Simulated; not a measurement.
# F6NaInCs2, a composed functional: a self-consistent calculation at fixed positions

Program: an electronic-structure code (development build), plane waves with its own PAW datasets. The cell is a known structure type with other elements put in, then strained and with its atoms displaced. It was generated, and needn't be a real material.

## Input

Lengths are in Å, energies in eV and positions fractional. Keys for the starting density, mixing and convergence are left out.

```yaml
crystal:
  lattice:
    - [0.047224, 4.633454, 4.630155]
    - [4.538062, 0.054135, 4.623244]
    - [4.653538, 4.742019, -0.06134]
  atoms:
    - { symbol: F, position: [0.79163, 0.236964, 0.210395] }
    - { symbol: F, position: [0.208755, 0.788593, 0.198547] }
    - { symbol: F, position: [0.206694, 0.787945, 0.79315] }
    - { symbol: F, position: [0.809667, 0.251079, 0.747748] }
    - { symbol: F, position: [0.213013, 0.206853, 0.809056] }
    - { symbol: F, position: [0.806323, 0.759661, 0.251462] }
    - { symbol: Na, position: [0.498646, 0.512841, 0.512861] }
    - { symbol: In, position: [0.995277, 0.00424, 0.981061] }
    - { symbol: Cs, position: [0.26533, 0.2689, 0.240273] }
    - { symbol: Cs, position: [0.745461, 0.75941, 0.750031] }
kpoints:
  mp_grid: { grid: [2, 2, 2], shift: [0, 0, 0] }
magnetization:
  spin_polarized: false
scf:
  occupations: { method: fermi_dirac }
hamiltonian:
  pseudopotentials: { kind: paw }
  xc:
    exchange: hjs_pbesol
    correlation: pbesol
    exx: { coeff: 0.327, omega: 0.253 }
basis:
  ecutwfc: 420
```

## Result

The hybrid ran on the mesh above. Its free energy and density were then corrected to a 4×4×4 mesh, by adding the change that a PBEsol run showed between the two meshes.

- Free energy: -23110.0430 eV per cell, -2311.0043 eV per atom (its zero depends on the PAW datasets)
- Valence electrons: 82
- k-points at the start of the run: 8
- Spin: not polarised

Electrons near each atom are the smooth valence density's integral over a sphere (radii in Å: F 0.96, Na 1.40, In 1.40, Cs 1.40). The spheres may overlap, only waves up to 11 Å⁻¹ are summed, and the values aren't ionic charges.

| Atom | Electrons |
|---|---|
| F 1 | 6.73 |
| F 2 | 6.77 |
| F 3 | 6.83 |
| F 4 | 6.77 |
| F 5 | 6.78 |
| F 6 | 6.75 |
| Na 7 | 8.10 |
| In 8 | 12.28 |
| Cs 9 | 6.68 |
| Cs 10 | 6.68 |

Long-wave Fourier components of the smooth valence density, as its integral over the cell times exp(-iG·r), in electrons:

| h k l | d, Å | Re | Im |
|---|---|---|---|
| 0 0 1 | 5.456 | 10.8 | 1.62 |
| 1 1 1 | 5.361 | 13.6 | 1.50 |
| 1 0 0 | 5.288 | 13.3 | -0.17 |
| 0 1 0 | 5.276 | 8.02 | 0.23 |
| 1 0 1 | 4.658 | 20.3 | -3.68 |
| 1 1 0 | 4.657 | 20.3 | -2.99 |
| 0 1 1 | 4.570 | 20.4 | 0.83 |
| 1 1 2 | 3.321 | 12.0 | -4.56 |
| 0 1 -1 | 3.312 | 12.3 | -2.75 |
| 1 0 -1 | 3.285 | 12.7 | -4.68 |
| 2 1 1 | 3.275 | 14.5 | 1.07 |
| 1 2 1 | 3.238 | 11.2 | -1.43 |
| 1 -1 0 | 3.206 | 11.8 | -2.07 |
| 1 0 2 | 2.845 | -2.22 | 0.81 |

This state isn't known to be the ground state.
